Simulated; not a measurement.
# In2Br2, PBE: a self-consistent calculation at fixed positions

Program: an electronic-structure code (development build), plane waves with its own PAW datasets. The cell is a known structure type with other elements put in, then strained and with its atoms displaced. It was generated, and needn't be a real material.

## Input

Lengths are in Å, energies in eV and positions fractional. Keys for the starting density, mixing and convergence are left out.

```yaml
crystal:
  lattice:
    - [-0.032041, 3.958157, 3.853832]
    - [3.913521, -0.167616, 3.989407]
    - [3.763389, 3.9436, -0.017484]
  atoms:
    - { symbol: In, position: [0.496064, 0.493229, 0.55528] }
    - { symbol: In, position: [0.770101, 0.75171, 0.736692] }
    - { symbol: Br, position: [0.01523, 0.024626, 0.983562] }
    - { symbol: Br, position: [0.309945, 0.201845, 0.17629] }
kpoints:
  mp_grid: { grid: [4, 4, 4], shift: [0.0, 0.0, 0.0] }
magnetization:
  spin_polarized: false
scf:
  occupations: { method: fermi_dirac }
  lower_state_search: "off"
hamiltonian:
  pseudopotentials: { kind: paw }
  xc: pbe
basis:
  ecutwfc: 420
```

## Result

- Free energy: -16763.2971 eV per cell, -4190.8243 eV per atom (its zero depends on the PAW datasets)
- Energy extrapolated to zero smearing: -16763.2947 eV per cell
- Valence electrons: 40
- k-points at the start of the run: 36
- Spin: not polarised

Electrons near each atom are the smooth valence density's integral over a sphere (radii in Å: In 1.40, Br 1.40). The spheres may overlap, only waves up to 11 Å⁻¹ are summed, and the values aren't ionic charges.

| Atom | Electrons |
|---|---|
| In 1 | 11.25 |
| In 2 | 11.22 |
| Br 3 | 6.02 |
| Br 4 | 6.05 |

Long-wave Fourier components of the smooth valence density, as the integral over the cell of the density times exp(-iG·r), in electrons:

| h k l | d, Å | Re | Im |
|---|---|---|---|
| 0 1 0 | 4.721 | -3.50 | 4.07 |
| 1 0 0 | 4.510 | -5.52 | 4.52 |
| 0 0 1 | 4.485 | -3.08 | 9.23 |
| 1 1 1 | 4.465 | -6.92 | -3.27 |
| 1 0 1 | 4.029 | -0.43 | -2.85 |
| 1 1 0 | 3.927 | -0.05 | 1.11 |
| 0 1 1 | 3.850 | 0.78 | -6.41 |
| 0 1 -1 | 2.866 | 19.0 | 0.91 |
| 1 -1 0 | 2.849 | 18.9 | -2.44 |
| 1 2 1 | 2.790 | 18.2 | -1.26 |
| 2 1 1 | 2.761 | 18.4 | -3.56 |
| 1 1 2 | 2.723 | 16.3 | -2.12 |
| 1 0 -1 | 2.710 | 16.9 | -1.17 |
| 1 -1 1 | 2.479 | -4.28 | 7.04 |

This state isn't known to be the ground state.
